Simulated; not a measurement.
# Rh3U, PBE: a self-consistent calculation at fixed positions

Program: an electronic-structure code (development build), plane waves with its own PAW datasets. The cell matches entry 1538854 of the Crystallography Open Database, at 1.020 times its volume per atom.

## Input

Lengths are in Å, energies in eV and positions fractional. Keys for the starting density, mixing and convergence are left out.

```yaml
crystal:
  lattice:
    - [4.022268, 0.0, 0.0]
    - [0.0, 4.022268, 0.0]
    - [0.0, 0.0, 4.022268]
  atoms:
    - { symbol: Rh, position: [0.0, 0.5, 0.5] }
    - { symbol: Rh, position: [0.5, 0.0, 0.5] }
    - { symbol: Rh, position: [0.5, 0.5, 0.0] }
    - { symbol: U, position: [0.0, 0.0, 0.0] }
kpoints:
  mp_grid: { grid: [5, 5, 5], shift: [0.0, 0.0, 0.0] }
magnetization:
  spin_polarized: false
scf:
  occupations: { method: fermi_dirac }
  lower_state_search: "off"
hamiltonian:
  pseudopotentials: { kind: paw }
  xc: pbe
basis:
  ecutwfc: 420
```

## Result

- Free energy: -33301.9082 eV per cell, -8325.4771 eV per atom (its zero depends on the PAW datasets)
- Energy extrapolated to zero smearing: -33301.8253 eV per cell
- Valence electrons: 65
- k-points at the start of the run: 10
- Spin: not polarised

Electrons near each atom are the smooth valence density's integral over a sphere (radii in Å: Rh 1.40, U 1.40). The spheres may overlap, only waves up to 11 Å⁻¹ are summed, and the values aren't ionic charges.

| Atom | Electrons |
|---|---|
| Rh 1 | 16.40 |
| Rh 2 | 16.40 |
| Rh 3 | 16.40 |
| U 4 | 11.11 |

Long-wave Fourier components of the smooth valence density, as the integral over the cell of the density times exp(-iG·r), in electrons:

| h k l | d, Å | Re | Im |
|---|---|---|---|
| 0 0 1 | 4.022 | -4.96 | 0.00 |
| 0 1 0 | 4.022 | -4.96 | 0.00 |
| 1 0 0 | 4.022 | -4.96 | 0.00 |
| 0 1 1 | 2.844 | -5.33 | 0.00 |
| 0 1 -1 | 2.844 | -5.33 | 0.00 |
| 1 0 1 | 2.844 | -5.33 | 0.00 |
| 1 0 -1 | 2.844 | -5.33 | 0.00 |
| 1 1 0 | 2.844 | -5.33 | 0.00 |
| 1 -1 0 | 2.844 | -5.33 | 0.00 |
| 1 1 1 | 2.322 | 27.6 | 0.00 |
| 1 1 -1 | 2.322 | 27.6 | 0.00 |
| 1 -1 1 | 2.322 | 27.6 | 0.00 |
| 1 -1 -1 | 2.322 | 27.6 | 0.00 |
| 0 0 2 | 2.011 | 22.0 | 0.00 |

This state isn't known to be the ground state.
